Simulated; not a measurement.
# Ag2Dy2, PBE: a self-consistent calculation at fixed positions

Program: an electronic-structure code (development build), plane waves with its own PAW datasets. The cell is strained, with displaced atoms. It was generated, and needn't be a real material.

## Input

Lengths are in Å, energies in eV and positions fractional. Keys for the starting density, mixing and convergence are left out.

```yaml
crystal:
  lattice:
    - [3.592463, 0.006256, -3.632747]
    - [0.000148, 3.570905, -0.006107]
    - [3.627614, -0.005959, 3.667898]
  atoms:
    - { symbol: Ag, position: [0.00297, 0.041392, 0.001205] }
    - { symbol: Ag, position: [0.493148, 0.977517, 0.473421] }
    - { symbol: Dy, position: [0.010124, 0.483284, 0.541089] }
    - { symbol: Dy, position: [0.555461, 0.430324, 0.016133] }
kpoints:
  mp_grid: { grid: [4, 5, 4], shift: [0.0, 0.5, 0.5] }
magnetization:
  spin_polarized: false
scf:
  occupations: { method: fermi_dirac }
  lower_state_search: "off"
hamiltonian:
  pseudopotentials: { kind: paw }
  xc: pbe
basis:
  ecutwfc: 420
```

## Result

- Free energy: -36385.6501 eV per cell, -9096.4125 eV per atom (its zero depends on the PAW datasets)
- Energy extrapolated to zero smearing: -36384.8722 eV per cell
- Valence electrons: 78
- k-points at the start of the run: 40
- Spin: not polarised

Electrons near each atom are the smooth valence density's integral over a sphere (radii in Å: Ag 1.40, Dy 1.40). The spheres may overlap, only waves up to 11 Å⁻¹ are summed, and the values aren't ionic charges.

| Atom | Electrons |
|---|---|
| Ag 1 | 18.19 |
| Ag 2 | 18.13 |
| Dy 3 | 17.91 |
| Dy 4 | 17.96 |

Long-wave Fourier components of the smooth valence density, as its integral over the cell times exp(-iG·r), in electrons:

| h k l | d, Å | Re | Im |
|---|---|---|---|
| 0 0 1 | 5.159 | 0.69 | -0.28 |
| 1 0 0 | 5.109 | 0.98 | 3.62 |
| 1 0 -1 | 3.650 | 0.57 | -1.20 |
| 1 0 1 | 3.610 | 1.80 | 13.3 |
| 0 1 0 | 3.571 | 0.78 | -9.15 |
| 0 1 -1 | 2.939 | 0.55 | -4.80 |
| 0 1 1 | 2.933 | 0.69 | -13.1 |
| 1 1 0 | 2.930 | -0.32 | -5.07 |
| 1 -1 0 | 2.923 | -3.79 | -2.52 |
| 0 0 2 | 2.579 | 42.5 | -4.36 |
| 1 1 -1 | 2.557 | 43.3 | 2.67 |
| 2 0 0 | 2.554 | 41.6 | -8.05 |
| 1 -1 -1 | 2.548 | 41.0 | -6.23 |
| 1 1 1 | 2.539 | 42.8 | -1.85 |

This state isn't known to be the ground state.
